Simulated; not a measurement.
# Ta2B4W4, a composed functional: a self-consistent calculation at fixed positions

Program: an electronic-structure code (development build), plane waves with its own PAW datasets. The cell is a known structure type with other elements put in, at an estimated volume. It was generated, and needn't be a real material.

## Input

Lengths are in Å, energies in eV and positions fractional. Keys for the starting density, mixing and convergence are left out.

```yaml
crystal:
  lattice:
    - [5.881268, 0.0, 0.0]
    - [0.0, 5.881268, 0.0]
    - [0.0, 0.0, 3.21203]
  atoms:
    - { symbol: Ta, position: [0.0, 0.0, 0.0] }
    - { symbol: Ta, position: [0.5, 0.5, 0.0] }
    - { symbol: B, position: [0.39, 0.89, 0.0] }
    - { symbol: B, position: [0.11, 0.39, 0.0] }
    - { symbol: B, position: [0.61, 0.11, 0.0] }
    - { symbol: B, position: [0.89, 0.61, 0.0] }
    - { symbol: W, position: [0.18, 0.68, 0.5] }
    - { symbol: W, position: [0.32, 0.18, 0.5] }
    - { symbol: W, position: [0.82, 0.32, 0.5] }
    - { symbol: W, position: [0.68, 0.82, 0.5] }
kpoints:
  mp_grid: { grid: [3, 3, 6], shift: [0.5, 0.5, 0.5] }
magnetization:
  spin_polarized: false
scf:
  occupations: { method: cold, width: 0.2963 }
  lower_state_search: "off"
hamiltonian:
  pseudopotentials: { kind: paw }
  xc: { exchange: r2scan, correlation: pbe }
basis:
  ecutwfc: 500
```

## Result

- Free energy: -62095.0368 eV per cell, -6209.5037 eV per atom (its zero depends on the PAW datasets)
- Energy extrapolated to zero smearing: -62095.0353 eV per cell
- Valence electrons: 94
- k-points at the start of the run: 9
- Spin: not polarised

Electrons near each atom are the smooth valence density's integral over a sphere (radii in Å: Ta 1.40, B 1.15, W 1.40). The spheres may overlap, only waves up to 11 Å⁻¹ are summed, and the values aren't ionic charges.

| Atom | Electrons |
|---|---|
| Ta 1 | 11.98 |
| Ta 2 | 11.98 |
| B 3 | 3.33 |
| B 4 | 3.33 |
| B 5 | 3.33 |
| B 6 | 3.33 |
| W 7 | 12.88 |
| W 8 | 12.88 |
| W 9 | 12.88 |
| W 10 | 12.88 |

Long-wave Fourier components of the smooth valence density, as its integral over the cell times exp(-iG·r), in electrons:

| h k l | d, Å | Re | Im |
|---|---|---|---|
| 1 1 0 | 4.159 | 6.18 | 0.00 |
| 1 -1 0 | 4.159 | 6.18 | 0.00 |
| 0 0 1 | 3.212 | -11.2 | 0.00 |
| 0 2 0 | 2.941 | -4.32 | 0.00 |
| 2 0 0 | 2.941 | -4.32 | 0.00 |
| 1 2 0 | 2.630 | -14.5 | 0.00 |
| 1 -2 0 | 2.630 | 14.5 | 0.00 |
| 2 1 0 | 2.630 | 14.5 | 0.00 |
| 2 -1 0 | 2.630 | -14.5 | 0.00 |
| 1 1 1 | 2.542 | 12.4 | 0.00 |
| 1 1 -1 | 2.542 | 12.4 | 0.00 |
| 1 -1 1 | 2.542 | 12.4 | 0.00 |
| 1 -1 -1 | 2.542 | 12.4 | 0.00 |
| 0 2 1 | 2.169 | 20.2 | 0.00 |

This state isn't known to be the ground state.
